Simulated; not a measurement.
# Zr2Ge4, r2SCAN: a self-consistent calculation at fixed positions

Program: an electronic-structure code (development build), plane waves with its own PAW datasets. The cell is a known structure type with other elements put in, at an estimated volume. It was generated, and needn't be a real material.

## Input

Lengths are in Å, energies in eV and positions fractional. Keys for the starting density, mixing and convergence are left out.

```yaml
crystal:
  lattice:
    - [0.0, 2.527769, 4.318817]
    - [0.0, -2.527769, 4.318817]
    - [4.454502, 2.527769, 0.0]
  atoms:
    - { symbol: Zr, position: [0.0, 0.0, 0.0] }
    - { symbol: Zr, position: [0.25, 0.25, 0.5] }
    - { symbol: Ge, position: [0.667, 0.333, 0.666] }
    - { symbol: Ge, position: [0.333, 0.667, 0.334] }
    - { symbol: Ge, position: [0.583, 0.917, 0.834] }
    - { symbol: Ge, position: [0.917, 0.583, 0.166] }
kpoints:
  mp_grid: { grid: [5, 5, 4], shift: [0.0, 0.0, 0.0] }
magnetization:
  spin_polarized: false
scf:
  occupations: { method: fermi_dirac }
  lower_state_search: "off"
hamiltonian:
  pseudopotentials: { kind: paw }
  xc: r2scan
basis:
  ecutwfc: 500
```

## Result

- Free energy: -25604.0857 eV per cell, -4267.3476 eV per atom (its zero depends on the PAW datasets)
- Energy extrapolated to zero smearing: -25604.0533 eV per cell
- Valence electrons: 80
- k-points at the start of the run: 33
- Spin: not polarised

Electrons near each atom are the smooth valence density's integral over a sphere (radii in Å: Zr 1.40, Ge 1.40). The spheres may overlap, only waves up to 11 Å⁻¹ are summed, and the values aren't ionic charges.

| Atom | Electrons |
|---|---|
| Zr 1 | 10.34 |
| Zr 2 | 10.34 |
| Ge 3 | 13.26 |
| Ge 4 | 13.26 |
| Ge 5 | 13.26 |
| Ge 6 | 13.26 |

Long-wave Fourier components of the smooth valence density, as the integral over the cell of the density times exp(-iG·r), in electrons:

| h k l | d, Å | Re | Im |
|---|---|---|---|
| 0 1 0 | 3.918 | -3.23 | 3.23 |
| 0 1 -1 | 3.918 | -3.23 | -3.23 |
| 1 0 0 | 3.918 | -3.23 | 3.23 |
| 1 0 1 | 3.918 | -3.23 | -3.23 |
| 1 1 1 | 3.101 | -7.59 | 0.00 |
| 1 1 -1 | 3.101 | -7.59 | 0.00 |
| 0 1 1 | 2.455 | 21.6 | 21.6 |
| 0 1 -2 | 2.455 | 21.6 | -21.6 |
| 1 0 2 | 2.455 | 21.6 | -21.6 |
| 1 0 -1 | 2.455 | 21.6 | 21.6 |
| 1 2 0 | 2.409 | -4.08 | -4.08 |
| 1 2 -1 | 2.409 | -4.08 | 4.08 |
| 2 1 0 | 2.409 | -4.08 | -4.08 |
| 2 1 1 | 2.409 | -4.08 | 4.08 |

This state isn't known to be the ground state.
